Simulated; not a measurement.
# Bi2Sb2O8B, r2SCAN: a self-consistent calculation at fixed positions

Program: an electronic-structure code (development build), plane waves with its own PAW datasets. The cell is a crystal's, with a point defect. It was generated, and needn't be a real material.

## Input

Lengths are in Å, energies in eV and positions fractional. Keys for the starting density, mixing and convergence are left out.

```yaml
crystal:
  lattice:
    - [-0.002165, 4.849214, 0.000593]
    - [5.421908, -0.00242, -0.000272]
    - [-1.578694, 2.424607, -5.768633]
  atoms:
    - { symbol: Bi, position: [0.746861, 0.731071, 0.493632] }
    - { symbol: Bi, position: [0.220828, 0.249365, 0.48853] }
    - { symbol: Sb, position: [0.988846, 0.987097, 0.005554] }
    - { symbol: Sb, position: [0.507707, 0.510063, 0.000639] }
    - { symbol: O, position: [0.968235, 0.946637, 0.697101] }
    - { symbol: O, position: [0.178406, 0.533927, 0.310345] }
    - { symbol: O, position: [0.950796, 0.045019, 0.337037] }
    - { symbol: O, position: [0.818251, 0.476637, 0.712749] }
    - { symbol: O, position: [0.351028, 0.165969, 0.893661] }
    - { symbol: O, position: [0.75372, 0.306784, 0.093724] }
    - { symbol: O, position: [0.643906, 0.80353, 0.120477] }
    - { symbol: O, position: [0.259093, 0.674414, 0.887836] }
    - { symbol: B, position: [0.574761, 0.892927, 0.913113] }
kpoints:
  mp_grid: { grid: [4, 4, 3], shift: [0.5, 0.5, 0.5] }
magnetization:
  spin_polarized: false
scf:
  occupations: { method: fermi_dirac }
  lower_state_search: "off"
hamiltonian:
  pseudopotentials: { kind: paw }
  xc: r2scan
total_charge: 1
basis:
  ecutwfc: 500
```

## Result

- Free energy: -42526.3678 eV per cell, -3271.2591 eV per atom (its zero depends on the PAW datasets)
- Energy extrapolated to zero smearing: -42526.3303 eV per cell
- Valence electrons: 110
- k-points at the start of the run: 24
- Spin: not polarised

Electrons near each atom are the smooth valence density's integral over a sphere (radii in Å: Bi 1.40, Sb 1.40, O 0.95, B 1.15). The spheres may overlap, only waves up to 11 Å⁻¹ are summed, and the values aren't ionic charges.

| Atom | Electrons |
|---|---|
| Bi 1 | 12.86 |
| Bi 2 | 12.79 |
| Sb 3 | 14.10 |
| Sb 4 | 14.33 |
| O 5 | 5.77 |
| O 6 | 5.80 |
| O 7 | 5.79 |
| O 8 | 5.87 |
| O 9 | 5.75 |
| O 10 | 5.83 |
| O 11 | 5.96 |
| O 12 | 5.83 |
| B 13 | 2.92 |

Long-wave Fourier components of the smooth valence density, as its integral over the cell times exp(-iG·r), in electrons:

| h k l | d, Å | Re | Im |
|---|---|---|---|
| 0 0 1 | 5.769 | 11.7 | 0.35 |
| 0 1 0 | 5.230 | 0.03 | 3.77 |
| 0 1 -1 | 4.512 | 3.01 | 1.46 |
| 1 0 0 | 4.471 | 8.17 | 5.11 |
| 1 0 1 | 4.470 | -11.4 | 0.58 |
| 1 -1 1 | 3.585 | 8.31 | -2.23 |
| 1 1 0 | 3.582 | 6.08 | -1.20 |
| 0 1 1 | 3.449 | -0.75 | 2.12 |
| 1 -1 0 | 3.240 | 33.5 | 4.22 |
| 1 1 1 | 3.237 | 33.8 | 0.44 |
| 1 0 -1 | 3.014 | -13.0 | 1.52 |
| 1 0 2 | 3.013 | 10.9 | -0.33 |
| 0 0 2 | 2.885 | 23.1 | 4.55 |
| 1 -1 2 | 2.882 | 25.1 | 0.08 |

This state isn't known to be the ground state.
